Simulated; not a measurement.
# Tm2O8Cr2, PBE: a self-consistent calculation at fixed positions

Program: an electronic-structure code (development build), plane waves with its own PAW datasets. The cell is strained, with displaced atoms. It was generated, and needn't be a real material.

## Input

Lengths are in Å, energies in eV and positions fractional. Keys for the starting density, mixing and convergence are left out.

```yaml
crystal:
  lattice:
    - [-3.562122, 3.590154, 3.153577]
    - [3.561913, -3.53398, 3.08943]
    - [3.61644, 3.588298, -3.089668]
  atoms:
    - { symbol: Tm, position: [0.871252, 0.138243, 0.770025] }
    - { symbol: Tm, position: [0.132086, 0.890223, 0.260234] }
    - { symbol: O, position: [0.634624, 0.200052, 0.45292] }
    - { symbol: O, position: [0.224012, 0.271299, 0.568469] }
    - { symbol: O, position: [0.265929, 0.188829, 0.076125] }
    - { symbol: O, position: [0.214373, 0.642511, 0.939382] }
    - { symbol: O, position: [0.387533, 0.807874, 0.588124] }
    - { symbol: O, position: [0.794323, 0.350799, 0.058211] }
    - { symbol: O, position: [0.729328, 0.795015, 0.937089] }
    - { symbol: O, position: [0.818843, 0.762535, 0.432392] }
    - { symbol: Cr, position: [0.648525, 0.397423, 0.264609] }
    - { symbol: Cr, position: [0.383407, 0.632973, 0.750163] }
kpoints:
  mp_grid: { grid: [4, 4, 4], shift: [0.0, 0.0, 0.0] }
magnetization:
  spin_polarized: false
scf:
  occupations: { method: fermi_dirac }
  lower_state_search: "off"
hamiltonian:
  pseudopotentials: { kind: paw }
  xc: pbe
basis:
  ecutwfc: 420
```

## Result

- Free energy: -37126.7192 eV per cell, -3093.8933 eV per atom (its zero depends on the PAW datasets)
- Energy extrapolated to zero smearing: -37126.2871 eV per cell
- Valence electrons: 122
- k-points at the start of the run: 36
- Spin: not polarised

Electrons near each atom are the smooth valence density's integral over a sphere (radii in Å: Tm 1.40, O 0.95, Cr 1.40). The spheres may overlap, only waves up to 11 Å⁻¹ are summed, and the values aren't ionic charges.

| Atom | Electrons |
|---|---|
| Tm 1 | 20.98 |
| Tm 2 | 20.96 |
| O 3 | 5.64 |
| O 4 | 5.68 |
| O 5 | 5.62 |
| O 6 | 5.68 |
| O 7 | 5.81 |
| O 8 | 5.72 |
| O 9 | 5.71 |
| O 10 | 5.67 |
| Cr 11 | 15.18 |
| Cr 12 | 16.45 |

Long-wave Fourier components of the smooth valence density, as its integral over the cell times exp(-iG·r), in electrons:

| h k l | d, Å | Re | Im |
|---|---|---|---|
| 0 0 1 | 5.114 | 0.43 | 0.88 |
| 1 -1 0 | 5.037 | -0.74 | 0.15 |
| 1 0 0 | 4.752 | 7.69 | 1.29 |
| 1 0 -1 | 4.711 | 11.3 | 4.61 |
| 0 1 0 | 4.710 | 10.6 | -0.94 |
| 0 1 -1 | 4.669 | -8.62 | 0.31 |
| 1 -1 -1 | 3.589 | 59.5 | 8.27 |
| 1 -1 1 | 3.588 | -61.9 | 0.74 |
| 1 1 -1 | 3.121 | 3.69 | -3.00 |
| 1 0 1 | 2.887 | 1.54 | -1.50 |
| 0 1 1 | 2.878 | 0.09 | -2.18 |
| 2 -1 0 | 2.860 | 0.01 | -4.79 |
| 1 0 -2 | 2.859 | 4.04 | -3.78 |
| 2 -1 -1 | 2.850 | -3.73 | 4.67 |

This state isn't known to be the ground state.
